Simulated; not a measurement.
# SrRhSn3, PBE: a self-consistent calculation at fixed positions

Program: an electronic-structure code (development build), plane waves with its own PAW datasets. The cell is a known structure type with other elements put in, then strained and with its atoms displaced. It was generated, and needn't be a real material.

## Input

Lengths are in Å, energies in eV and positions fractional. Keys for the starting density, mixing and convergence are left out.

```yaml
crystal:
  lattice:
    - [0.044912, 4.700371, -0.022942]
    - [4.647791, 0.044912, -0.016255]
    - [2.365405, 2.399534, -5.576873]
  atoms:
    - { symbol: Sr, position: [0.041681, 0.978663, 0.985784] }
    - { symbol: Rh, position: [0.70314, 0.687955, 0.681023] }
    - { symbol: Sn, position: [0.762463, 0.274615, 0.51136] }
    - { symbol: Sn, position: [0.26506, 0.776545, 0.515514] }
    - { symbol: Sn, position: [0.435566, 0.422487, 0.175391] }
kpoints:
  mp_grid: { grid: [4, 4, 3], shift: [0.0, 0.0, 0.5] }
magnetization:
  spin_polarized: false
scf:
  occupations: { method: fermi_dirac }
  lower_state_search: "off"
hamiltonian:
  pseudopotentials: { kind: paw }
  xc: pbe
basis:
  ecutwfc: 420
```

## Result

- Free energy: -28021.9497 eV per cell, -5604.3899 eV per atom (its zero depends on the PAW datasets)
- Energy extrapolated to zero smearing: -28021.9232 eV per cell
- Valence electrons: 69
- k-points at the start of the run: 26
- Spin: not polarised

Electrons near each atom are the smooth valence density's integral over a sphere (radii in Å: Sr 1.40, Rh 1.40, Sn 1.40). The spheres may overlap, only waves up to 11 Å⁻¹ are summed, and the values aren't ionic charges.

| Atom | Electrons |
|---|---|
| Sr 1 | 8.05 |
| Rh 2 | 16.57 |
| Sn 3 | 12.45 |
| Sn 4 | 12.46 |
| Sn 5 | 12.34 |

Long-wave Fourier components of the smooth valence density, as its integral over the cell times exp(-iG·r), in electrons:

| h k l | d, Å | Re | Im |
|---|---|---|---|
| 0 0 1 | 5.557 | -16.6 | 5.67 |
| 1 0 1 | 4.343 | -11.4 | -3.49 |
| 1 0 0 | 4.314 | -7.46 | 7.20 |
| 0 1 1 | 4.298 | -11.8 | -2.34 |
| 0 1 0 | 4.277 | -7.84 | 8.48 |
| 1 1 1 | 3.337 | 7.52 | -1.37 |
| 1 -1 0 | 3.273 | 7.33 | -5.08 |
| 1 0 2 | 2.923 | 15.4 | 3.37 |
| 0 1 2 | 2.906 | 15.8 | 5.85 |
| 1 0 -1 | 2.896 | 13.9 | -10.9 |
| 0 1 -1 | 2.887 | 15.0 | -8.19 |
| 1 1 2 | 2.875 | 20.9 | -3.34 |
| 1 1 0 | 2.846 | 16.2 | -4.74 |
| 1 -1 1 | 2.823 | 19.0 | 1.02 |

This state isn't known to be the ground state.
